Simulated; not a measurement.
# P4Ir4Ca2C, r2SCAN: a self-consistent calculation at fixed positions

Program: an electronic-structure code (development build), plane waves with its own PAW datasets. The cell is a crystal's, with a point defect. It was generated, and needn't be a real material.

## Input

Lengths are in Å, energies in eV and positions fractional. Keys for the starting density, mixing and convergence are left out.

```yaml
crystal:
  lattice:
    - [-2.003875, 2.075345, 5.152328]
    - [3.969594, -0.03104, -0.002747]
    - [-0.062079, 8.062638, 0.068206]
  atoms:
    - { symbol: P, position: [0.733517, 0.379582, 0.314287] }
    - { symbol: P, position: [0.710548, 0.366319, 0.821027] }
    - { symbol: P, position: [0.280813, 0.62021, 0.167283] }
    - { symbol: P, position: [0.281223, 0.626493, 0.664857] }
    - { symbol: Ir, position: [0.478382, 0.231753, 0.623408] }
    - { symbol: Ir, position: [0.508944, 0.272201, 0.137403] }
    - { symbol: Ir, position: [0.514198, 0.746316, 0.874604] }
    - { symbol: Ir, position: [0.512854, 0.760905, 0.365017] }
    - { symbol: Ca, position: [0.994252, 0.997332, 0.996911] }
    - { symbol: Ca, position: [0.012308, 0.015359, 0.498216] }
    - { symbol: C, position: [0.999049, 0.452428, 0.350691] }
kpoints:
  mp_grid: { grid: [4, 5, 3], shift: [0.0, 0.5, 0.0] }
magnetization:
  spin_polarized: false
scf:
  occupations: { method: fermi_dirac, width: 0.0644 }
  lower_state_search: "off"
hamiltonian:
  pseudopotentials: { kind: paw }
  xc: r2scan
basis:
  ecutwfc: 500
```

## Result

- Free energy: -54730.8813 eV per cell, -4975.5347 eV per atom (its zero depends on the PAW datasets)
- Energy extrapolated to zero smearing: -54730.8396 eV per cell
- Valence electrons: 112
- k-points at the start of the run: 31
- Spin: not polarised

Electrons near each atom are the smooth valence density's integral over a sphere (radii in Å: P 1.39, Ir 1.40, Ca 1.40, C 1.06). The spheres may overlap, only waves up to 11 Å⁻¹ are summed, and the values aren't ionic charges.

| Atom | Electrons |
|---|---|
| P 1 | 6.32 |
| P 2 | 5.45 |
| P 3 | 6.10 |
| P 4 | 5.47 |
| Ir 5 | 16.56 |
| Ir 6 | 16.64 |
| Ir 7 | 16.59 |
| Ir 8 | 16.62 |
| Ca 9 | 8.48 |
| Ca 10 | 8.73 |
| C 11 | 4.42 |

Long-wave Fourier components of the smooth valence density, as its integral over the cell times exp(-iG·r), in electrons:

| h k l | d, Å | Re | Im |
|---|---|---|---|
| 0 0 1 | 7.460 | -2.48 | -4.58 |
| 1 0 1 | 5.262 | -0.08 | 1.49 |
| 1 0 0 | 5.133 | -39.2 | 0.96 |
| 1 0 2 | 3.774 | 5.39 | 1.98 |
| 0 0 2 | 3.730 | 3.27 | 2.71 |
| 1 -1 0 | 3.704 | 7.37 | 1.21 |
| 0 1 0 | 3.701 | 3.37 | -1.35 |
| 1 0 -1 | 3.634 | -3.48 | 3.81 |
| 1 -1 1 | 3.535 | 3.53 | 3.09 |
| 0 1 1 | 3.492 | -2.00 | 6.04 |
| 0 1 -1 | 3.163 | -0.27 | -1.26 |
| 1 -1 -1 | 3.136 | 2.05 | -1.70 |
| 1 -1 2 | 2.850 | -21.0 | -0.99 |
| 0 1 2 | 2.806 | -19.3 | -0.55 |

This state isn't known to be the ground state.
